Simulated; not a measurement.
# O8Be6Sr2, PBE: a self-consistent calculation at fixed positions

Program: an electronic-structure code (development build), plane waves with its own PAW datasets. The cell is strained, with displaced atoms. It was generated, and needn't be a real material.

## Input

Lengths are in Å, energies in eV and positions fractional. Keys for the starting density, mixing and convergence are left out.

```yaml
crystal:
  lattice:
    - [4.632517, -0.185501, 0.018096]
    - [-2.476907, 4.004032, -0.025918]
    - [0.035159, -0.037849, 8.79008]
  atoms:
    - { symbol: O, position: [0.648251, 0.352199, 0.250579] }
    - { symbol: O, position: [0.379905, 0.665144, 0.762375] }
    - { symbol: Be, position: [0.008999, 0.988943, 0.003672] }
    - { symbol: Be, position: [0.010166, 0.989571, 0.512162] }
    - { symbol: O, position: [0.669291, 0.974357, 0.015907] }
    - { symbol: O, position: [0.33123, 0.385319, 0.498501] }
    - { symbol: O, position: [0.040154, 0.669972, 0.008574] }
    - { symbol: O, position: [0.672905, 0.038724, 0.492322] }
    - { symbol: O, position: [0.311929, 0.331778, 0.988431] }
    - { symbol: O, position: [0.036193, 0.65154, 0.504774] }
    - { symbol: Sr, position: [0.32982, 0.662282, 0.239289] }
    - { symbol: Sr, position: [0.669731, 0.352976, 0.757433] }
    - { symbol: Be, position: [0.337582, 0.685505, 0.566838] }
    - { symbol: Be, position: [0.33347, 0.6696, 0.926299] }
    - { symbol: Be, position: [0.674154, 0.362175, 0.069007] }
    - { symbol: Be, position: [0.644187, 0.281605, 0.439324] }
kpoints:
  mp_grid: { grid: [5, 5, 2], shift: [0.0, 0.0, 0.5] }
magnetization:
  spin_polarized: false
scf:
  occupations: { method: fermi_dirac }
  lower_state_search: "off"
hamiltonian:
  pseudopotentials: { kind: paw }
  xc: pbe
basis:
  ecutwfc: 420
```

## Result

- Free energy: -12204.2576 eV per cell, -762.7661 eV per atom (its zero depends on the PAW datasets)
- Energy extrapolated to zero smearing: -12204.2576 eV per cell
- Valence electrons: 80
- k-points at the start of the run: 25
- Spin: not polarised

Electrons near each atom are the smooth valence density's integral over a sphere (radii in Å: O 0.95, Be 1.31, Sr 1.40). The spheres may overlap, only waves up to 11 Å⁻¹ are summed, and the values aren't ionic charges.

| Atom | Electrons |
|---|---|
| O 1 | 5.77 |
| O 2 | 5.83 |
| Be 3 | 5.18 |
| Be 4 | 3.44 |
| O 5 | 5.87 |
| O 6 | 5.86 |
| O 7 | 5.95 |
| O 8 | 5.99 |
| O 9 | 5.93 |
| O 10 | 5.91 |
| Sr 11 | 8.16 |
| Sr 12 | 8.11 |
| Be 13 | 5.69 |
| Be 14 | 5.89 |
| Be 15 | 4.07 |
| Be 16 | 5.18 |

Long-wave Fourier components of the smooth valence density, as the integral over the cell of the density times exp(-iG·r), in electrons:

| h k l | d, Å | Re | Im |
|---|---|---|---|
| 0 0 1 | 8.790 | 1.37 | -0.51 |
| 0 0 2 | 4.395 | 13.0 | -0.16 |
| 1 -1 0 | 4.125 | -11.4 | 3.70 |
| 0 1 0 | 3.902 | -14.4 | 1.20 |
| 1 0 0 | 3.842 | -12.4 | -2.26 |
| 1 -1 1 | 3.750 | 2.00 | 1.60 |
| 1 -1 -1 | 3.719 | 2.43 | -1.54 |
| 0 1 -1 | 3.577 | 0.88 | 2.70 |
| 0 1 1 | 3.555 | 1.22 | 1.06 |
| 1 0 1 | 3.523 | -0.24 | -1.26 |
| 1 0 -1 | 3.518 | 0.29 | -0.23 |
| 1 -1 2 | 3.024 | 4.58 | 4.55 |
| 1 -1 -2 | 2.991 | 4.57 | 2.28 |
| 0 0 3 | 2.930 | -2.99 | -1.16 |

This state isn't known to be the ground state.
